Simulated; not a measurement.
# SnCs2Br6, a composed functional: a self-consistent calculation at fixed positions

Program: an electronic-structure code (development build), plane waves with its own PAW datasets. The cell is a known structure type with other elements put in, at an estimated volume. It was generated, and needn't be a real material.

## Input

Lengths are in Å, energies in eV and positions fractional. Keys for the starting density, mixing and convergence are left out.

```yaml
crystal:
  lattice:
    - [0.0, 5.415514, 5.415514]
    - [5.415514, 0.0, 5.415514]
    - [5.415514, 5.415514, 0.0]
  atoms:
    - { symbol: Sn, position: [0.0, 0.0, 0.0] }
    - { symbol: Cs, position: [0.25, 0.25, 0.25] }
    - { symbol: Cs, position: [0.75, 0.75, 0.75] }
    - { symbol: Br, position: [0.765, 0.235, 0.235] }
    - { symbol: Br, position: [0.235, 0.765, 0.235] }
    - { symbol: Br, position: [0.235, 0.765, 0.765] }
    - { symbol: Br, position: [0.765, 0.235, 0.765] }
    - { symbol: Br, position: [0.235, 0.235, 0.765] }
    - { symbol: Br, position: [0.765, 0.765, 0.235] }
kpoints:
  mp_grid: { grid: [2, 2, 2], shift: [0, 0, 0] }
magnetization:
  spin_polarized: false
scf:
  occupations: { method: cold, width: 0.0237 }
hamiltonian:
  pseudopotentials: { kind: paw }
  xc:
    exchange: hjs_pbesol
    correlation: pbesol
    exx: { coeff: 0.305, omega: 0.155 }
basis:
  ecutwfc: 420
```

## Result

The hybrid ran on the mesh above. Its free energy and density were then corrected to a 3×3×3 mesh, by adding the change that a PBEsol run showed between the two meshes.

- Free energy: -33759.9253 eV per cell, -3751.1028 eV per atom (its zero depends on the PAW datasets)
- Valence electrons: 74
- k-points at the start of the run: 3
- Spin: not polarised

Electrons near each atom are the smooth valence density's integral over a sphere (radii in Å: Sn 1.40, Cs 1.40, Br 1.40). The spheres may overlap, only waves up to 11 Å⁻¹ are summed, and the values aren't ionic charges.

| Atom | Electrons |
|---|---|
| Sn 1 | 12.30 |
| Cs 2 | 6.67 |
| Cs 3 | 6.67 |
| Br 4 | 6.13 |
| Br 5 | 6.13 |
| Br 6 | 6.13 |
| Br 7 | 6.13 |
| Br 8 | 6.13 |
| Br 9 | 6.13 |

Long-wave Fourier components of the smooth valence density, as its integral over the cell times exp(-iG·r), in electrons:

| h k l | d, Å | Re | Im |
|---|---|---|---|
| 0 0 1 | 6.253 | 15.1 | 0.00 |
| 0 1 0 | 6.253 | 15.1 | 0.00 |
| 1 0 0 | 6.253 | 15.1 | 0.00 |
| 1 1 1 | 6.253 | 15.1 | 0.00 |
| 0 1 1 | 5.415 | 9.96 | 0.00 |
| 1 0 1 | 5.415 | 9.96 | 0.00 |
| 1 1 0 | 5.415 | 9.96 | 0.00 |
| 0 1 -1 | 3.829 | 10.4 | 0.00 |
| 1 0 -1 | 3.829 | 10.4 | 0.00 |
| 1 1 2 | 3.829 | 10.4 | 0.00 |
| 1 2 1 | 3.829 | 10.4 | 0.00 |
| 1 -1 0 | 3.829 | 10.4 | 0.00 |
| 2 1 1 | 3.829 | 10.4 | 0.00 |
| 0 1 2 | 3.266 | 7.96 | 0.00 |

This state isn't known to be the ground state.
